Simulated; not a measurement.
# Al6Zr2, a composed functional: a self-consistent calculation at fixed positions

Program: an electronic-structure code (development build), plane waves with its own PAW datasets. The cell is a slab in vacuum. It was generated, and needn't be a real material.

## Input

Lengths are in Å, energies in eV and positions fractional. Keys for the starting density, mixing and convergence are left out.

```yaml
crystal:
  lattice:
    - [5.567277, 0.0, 0.0]
    - [-2.719925, 8.762892, 0.0]
    - [0.0, 0.0, 18.91812987]
  atoms:
    - { symbol: Al, position: [0.414011, 0.507101, 0.52745044] }
    - { symbol: Al, position: [0.852884, 0.488849, 0.53010655] }
    - { symbol: Zr, position: [0.801187, 0.758464, 0.47006208] }
    - { symbol: Zr, position: [0.011084, 0.238361, 0.46702085] }
    - { symbol: Al, position: [0.618971, 0.978447, 0.53287295] }
    - { symbol: Al, position: [0.136575, 0.99421, 0.55069555] }
    - { symbol: Al, position: [0.518601, 0.264824, 0.44930445] }
    - { symbol: Al, position: [0.278677, 0.741333, 0.4582531] }
kpoints:
  mp_grid: { grid: [4, 2, 1], shift: [0.0, 0.0, 0.0] }
magnetization:
  spin_polarized: false
scf:
  occupations: { method: cold, width: 0.0218 }
  lower_state_search: "off"
hamiltonian:
  pseudopotentials: { kind: paw }
  xc: { exchange: rpw86, correlation: none }
efield:
  axis: 3
  dipole_correction: true
basis:
  ecutwfc: 420
```

## Result

- Free energy: -11539.6804 eV per cell, -1442.4600 eV per atom (its zero depends on the PAW datasets)
- Energy extrapolated to zero smearing: -11539.6800 eV per cell
- Valence electrons: 42
- k-points at the start of the run: 6
- Spin: not polarised

Electrons near each atom are the smooth valence density's integral over a sphere (radii in Å: Al 1.40, Zr 1.40). The spheres may overlap, only waves up to 11 Å⁻¹ are summed, and the values aren't ionic charges.

| Atom | Electrons |
|---|---|
| Al 1 | 2.01 |
| Al 2 | 2.02 |
| Zr 3 | 10.01 |
| Zr 4 | 9.89 |
| Al 5 | 1.94 |
| Al 6 | 1.88 |
| Al 7 | 1.96 |
| Al 8 | 1.99 |

Long-wave Fourier components of the smooth valence density, as its integral over the cell times exp(-iG·r), in electrons:

| h k l | d, Å | Re | Im |
|---|---|---|---|
| 0 0 1 | 18.918 | -39.7 | -3.69 |
| 0 0 2 | 9.459 | 33.7 | 6.85 |
| 0 1 0 | 8.763 | 0.97 | 0.40 |
| 0 1 1 | 7.951 | -1.27 | -0.24 |
| 0 1 -1 | 7.951 | -0.43 | -0.67 |
| 0 1 2 | 6.428 | 1.26 | 0.33 |
| 0 1 -2 | 6.428 | -0.14 | 0.89 |
| 0 0 3 | 6.306 | -25.8 | -9.17 |
| 1 0 0 | 5.317 | 9.24 | 6.85 |
| 1 -1 0 | 5.295 | 8.62 | 4.78 |
| 1 0 1 | 5.119 | -7.96 | -8.33 |
| 1 0 -1 | 5.119 | -10.0 | -5.12 |
| 0 1 3 | 5.119 | -0.99 | -0.62 |
| 0 1 -3 | 5.119 | 0.55 | -0.91 |

This state isn't known to be the ground state.
